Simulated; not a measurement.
# CoTaF3, a composed functional: a self-consistent calculation at fixed positions

Program: an electronic-structure code (development build), plane waves with its own PAW datasets. The cell is a known structure type with other elements put in, at an estimated volume. It was generated, and needn't be a real material.

## Input

Lengths are in Å, energies in eV and positions fractional. Keys for the starting density, mixing and convergence are left out.

```yaml
crystal:
  lattice:
    - [3.794239, 0.0, 0.0]
    - [0.0, 3.794239, 0.0]
    - [0.0, 0.0, 3.794239]
  atoms:
    - { symbol: Co, position: [0.0, 0.0, 0.0], spin: 3.0 }
    - { symbol: Ta, position: [0.5, 0.5, 0.5] }
    - { symbol: F, position: [0.0, 0.5, 0.5] }
    - { symbol: F, position: [0.5, 0.0, 0.5] }
    - { symbol: F, position: [0.5, 0.5, 0.0] }
kpoints:
  mp_grid: { grid: [5, 5, 5], shift: [0, 0, 0] }
magnetization:
  spin_polarized: true
scf:
  occupations: { method: gaussian, width: 0.1264 }
hamiltonian:
  pseudopotentials: { kind: paw }
  xc: { preset: r2scan0, exx: 0.212 }
basis:
  ecutwfc: 500
```

## Result

- Free energy: -17493.6396 eV per cell, -3498.7279 eV per atom (its zero depends on the PAW datasets)
- Energy extrapolated to zero smearing: -17493.6395 eV per cell
- Valence electrons: 51
- k-points at the start of the run: 10
- Spin: collinear
- Total spin moment of the cell: about 4.6 μB

Electrons near each atom are the smooth valence density's integral over a sphere (radii in Å: Co 1.39, Ta 1.40, F 0.96). The spheres may overlap, only waves up to 11 Å⁻¹ are summed, and the values aren't ionic charges. The spin moments are the program's own, from other spheres that don't overlap.

| Atom | Electrons | Spin moment, μB |
|---|---|---|
| Co 1 | 16.18 | 2.19 |
| Ta 2 | 12.70 | 0.64 |
| F 3 | 6.98 | 0.13 |
| F 4 | 6.97 | 0.09 |
| F 5 | 6.98 | 0.12 |

Long-wave Fourier components of the smooth valence density, as its integral over the cell times exp(-iG·r), in electrons:

| h k l | d, Å | Re | Im |
|---|---|---|---|
| 0 0 1 | 3.794 | -0.11 | 0.00 |
| 0 1 0 | 3.794 | -0.18 | 0.00 |
| 1 0 0 | 3.794 | -0.09 | 0.00 |
| 0 1 1 | 2.683 | 12.6 | 0.00 |
| 0 1 -1 | 2.683 | 12.6 | 0.00 |
| 1 0 1 | 2.683 | 12.6 | 0.00 |
| 1 0 -1 | 2.683 | 12.6 | 0.00 |
| 1 1 0 | 2.683 | 12.6 | 0.00 |
| 1 -1 0 | 2.683 | 12.6 | 0.00 |
| 1 1 1 | 2.191 | 19.4 | 0.00 |
| 1 1 -1 | 2.191 | 19.4 | 0.00 |
| 1 -1 1 | 2.191 | 19.4 | 0.00 |
| 1 -1 -1 | 2.191 | 19.4 | 0.00 |
| 0 0 2 | 1.897 | 23.9 | 0.00 |

This state isn't known to be the ground state. A hybrid can settle in a wrong state on a partly filled d or f shell, so these values are doubtful.
